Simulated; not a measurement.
# CoLi7F8, PBEsol +U: a self-consistent calculation at fixed positions

Program: an electronic-structure code (development build), plane waves with its own PAW datasets. The cell is a crystal's, with a point defect. It was generated, and needn't be a real material.

## Input

Lengths are in Å, energies in eV and positions fractional. Keys for the starting density, mixing and convergence are left out.

```yaml
crystal:
  lattice:
    - [0.0, 4.04509671, 4.04509671]
    - [4.04509671, 0.0, 4.04509671]
    - [4.04509671, 4.04509671, 0.0]
  atoms:
    - { symbol: Co, position: [0.0, 0.0, 0.0] }
    - { symbol: Li, position: [0.0, 0.0, 0.5] }
    - { symbol: Li, position: [0.0, 0.5, 0.0] }
    - { symbol: Li, position: [0.0, 0.5, 0.5] }
    - { symbol: Li, position: [0.5, 0.0, 0.0] }
    - { symbol: Li, position: [0.5, 0.0, 0.5] }
    - { symbol: Li, position: [0.5, 0.5, 0.0] }
    - { symbol: Li, position: [0.5, 0.5, 0.5] }
    - { symbol: F, position: [0.25, 0.25, 0.25] }
    - { symbol: F, position: [0.257310643, 0.257310643, 0.742689357] }
    - { symbol: F, position: [0.257310643, 0.742689357, 0.257310643] }
    - { symbol: F, position: [0.257310643, 0.742689357, 0.742689357] }
    - { symbol: F, position: [0.742689357, 0.257310643, 0.257310643] }
    - { symbol: F, position: [0.742689357, 0.257310643, 0.742689357] }
    - { symbol: F, position: [0.742689357, 0.742689357, 0.257310643] }
    - { symbol: F, position: [0.75, 0.75, 0.75] }
kpoints:
  mp_grid: { grid: [4, 4, 4], shift: [0.0, 0.0, 0.0] }
magnetization:
  spin_polarized: true
  initial_magnetization: 4.0
scf:
  occupations: { method: fermi_dirac }
hamiltonian:
  pseudopotentials: { kind: paw }
  xc: pbesol
  hubbard:
    projectors: all-electron-ortho-atomic
    sites: [{ species: Co, l: d, u_eff: 6.84 }]
basis:
  ecutwfc: 420
total_charge: 2
```

## Result

- Free energy: -12945.6415 eV per cell, -809.1026 eV per atom (its zero depends on the PAW datasets)
- Energy extrapolated to zero smearing: -12945.6299 eV per cell
- Valence electrons: 92
- k-points at the start of the run: 36 (the crystal's symmetry wasn't imposed)
- Spin: collinear
- Total spin moment of the cell: about 4.0 μB

Electrons near each atom are the smooth valence density's integral over a sphere (radii in Å: Co 1.39, Li 1.40, F 0.96). The spheres may overlap, only waves up to 11 Å⁻¹ are summed, and the values aren't ionic charges. The spin moments are the program's own, from other spheres that don't overlap.

| Atom | Electrons | Spin moment, μB |
|---|---|---|
| Co 1 | 15.92 | 3.21 |
| Li 2 | 3.49 | 0.00 |
| Li 3 | 3.49 | 0.00 |
| Li 4 | 3.49 | 0.00 |
| Li 5 | 3.49 | 0.00 |
| Li 6 | 3.49 | 0.00 |
| Li 7 | 3.49 | 0.00 |
| Li 8 | 3.79 | 0.01 |
| F 9 | 6.70 | 0.00 |
| F 10 | 6.69 | 0.08 |
| F 11 | 6.68 | 0.12 |
| F 12 | 6.69 | 0.08 |
| F 13 | 6.69 | 0.08 |
| F 14 | 6.68 | 0.12 |
| F 15 | 6.69 | 0.08 |
| F 16 | 6.70 | 0.00 |

Eigenvalues of the Hubbard occupation matrices (spin up; spin down):

- Co 1 3d: 1.00 1.00 1.00 1.00 1.00; 0.06 0.06 0.18 0.38 1.00

Long-wave Fourier components of the smooth valence density, as its integral over the cell times exp(-iG·r), in electrons:

| h k l | d, Å | Re | Im |
|---|---|---|---|
| 0 0 1 | 4.671 | 10.2 | 0.00 |
| 0 1 0 | 4.671 | 10.2 | 0.00 |
| 1 0 0 | 4.671 | 10.2 | 0.00 |
| 1 1 1 | 4.671 | 10.2 | 0.00 |
| 0 1 1 | 4.045 | 11.3 | 0.00 |
| 1 0 1 | 4.045 | 11.4 | 0.00 |
| 1 1 0 | 4.045 | 11.3 | 0.00 |
| 0 1 -1 | 2.860 | 10.2 | 0.00 |
| 1 0 -1 | 2.860 | 10.1 | 0.00 |
| 1 1 2 | 2.860 | 10.2 | 0.00 |
| 1 2 1 | 2.860 | 10.1 | 0.00 |
| 1 -1 0 | 2.860 | 10.2 | 0.00 |
| 2 1 1 | 2.860 | 10.2 | 0.00 |
| 0 1 2 | 2.439 | 9.58 | 0.00 |

This state isn't known to be the ground state.
